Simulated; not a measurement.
# Tm2Cs2Se6Zn2, PBE: a self-consistent calculation at fixed positions

Program: an electronic-structure code (development build), plane waves with its own PAW datasets. The cell is strained, with displaced atoms. It was generated, and needn't be a real material.

## Input

Lengths are in Å, energies in eV and positions fractional. Keys for the starting density, mixing and convergence are left out.

```yaml
crystal:
  lattice:
    - [3.982823, -0.02676, -0.014493]
    - [2.043005, -7.894387, 0.040083]
    - [0.038203, 0.064709, -10.628523]
  atoms:
    - { symbol: Tm, position: [0.059782, 0.006791, 0.011779] }
    - { symbol: Tm, position: [0.002486, 0.989654, 0.486284] }
    - { symbol: Cs, position: [0.735112, 0.509112, 0.755006] }
    - { symbol: Cs, position: [0.263956, 0.477485, 0.249111] }
    - { symbol: Se, position: [0.347421, 0.244664, 0.95417] }
    - { symbol: Se, position: [0.636842, 0.761103, 0.444282] }
    - { symbol: Se, position: [0.609977, 0.771586, 0.043319] }
    - { symbol: Se, position: [0.433156, 0.22241, 0.543257] }
    - { symbol: Se, position: [0.004859, 0.923963, 0.742239] }
    - { symbol: Se, position: [0.940992, 0.141275, 0.257992] }
    - { symbol: Zn, position: [0.459513, 0.080614, 0.738163] }
    - { symbol: Zn, position: [0.562011, 0.924271, 0.249323] }
kpoints:
  mp_grid: { grid: [5, 3, 2], shift: [0.0, 0.0, 0.5] }
magnetization:
  spin_polarized: false
scf:
  occupations: { method: fermi_dirac }
  lower_state_search: "off"
hamiltonian:
  pseudopotentials: { kind: paw }
  xc: pbe
basis:
  ecutwfc: 420
```

## Result

- Free energy: -76630.6165 eV per cell, -6385.8847 eV per atom (its zero depends on the PAW datasets)
- Energy extrapolated to zero smearing: -76630.1955 eV per cell
- Valence electrons: 184
- k-points at the start of the run: 15
- Spin: not polarised

Electrons near each atom are the smooth valence density's integral over a sphere (radii in Å: Tm 1.40, Cs 1.40, Se 1.40, Zn 1.40). The spheres may overlap, only waves up to 11 Å⁻¹ are summed, and the values aren't ionic charges.

| Atom | Electrons |
|---|---|
| Tm 1 | 20.98 |
| Tm 2 | 21.02 |
| Cs 3 | 6.69 |
| Cs 4 | 6.72 |
| Se 5 | 15.09 |
| Se 6 | 15.13 |
| Se 7 | 15.13 |
| Se 8 | 15.14 |
| Se 9 | 15.24 |
| Se 10 | 15.14 |
| Zn 11 | 11.55 |
| Zn 12 | 11.29 |

Long-wave Fourier components of the smooth valence density, as its integral over the cell times exp(-iG·r), in electrons:

| h k l | d, Å | Re | Im |
|---|---|---|---|
| 0 0 1 | 10.628 | -1.71 | -4.49 |
| 0 1 0 | 7.880 | 76.8 | -5.19 |
| 0 1 -1 | 6.367 | -10.9 | -1.62 |
| 0 1 1 | 6.293 | 4.88 | -1.27 |
| 0 0 2 | 5.314 | 25.0 | 1.36 |
| 0 1 -2 | 4.431 | 15.1 | 7.03 |
| 0 1 2 | 4.381 | 13.7 | 1.47 |
| 0 2 0 | 3.940 | 10.5 | -0.82 |
| 1 1 0 | 3.873 | 0.79 | -4.32 |
| 1 0 0 | 3.849 | 3.36 | 0.64 |
| 0 2 -1 | 3.709 | 1.22 | -5.40 |
| 0 2 1 | 3.680 | -3.08 | 8.95 |
| 1 1 1 | 3.644 | -20.5 | -13.2 |
| 1 1 -1 | 3.634 | 11.3 | -12.0 |

This state isn't known to be the ground state.
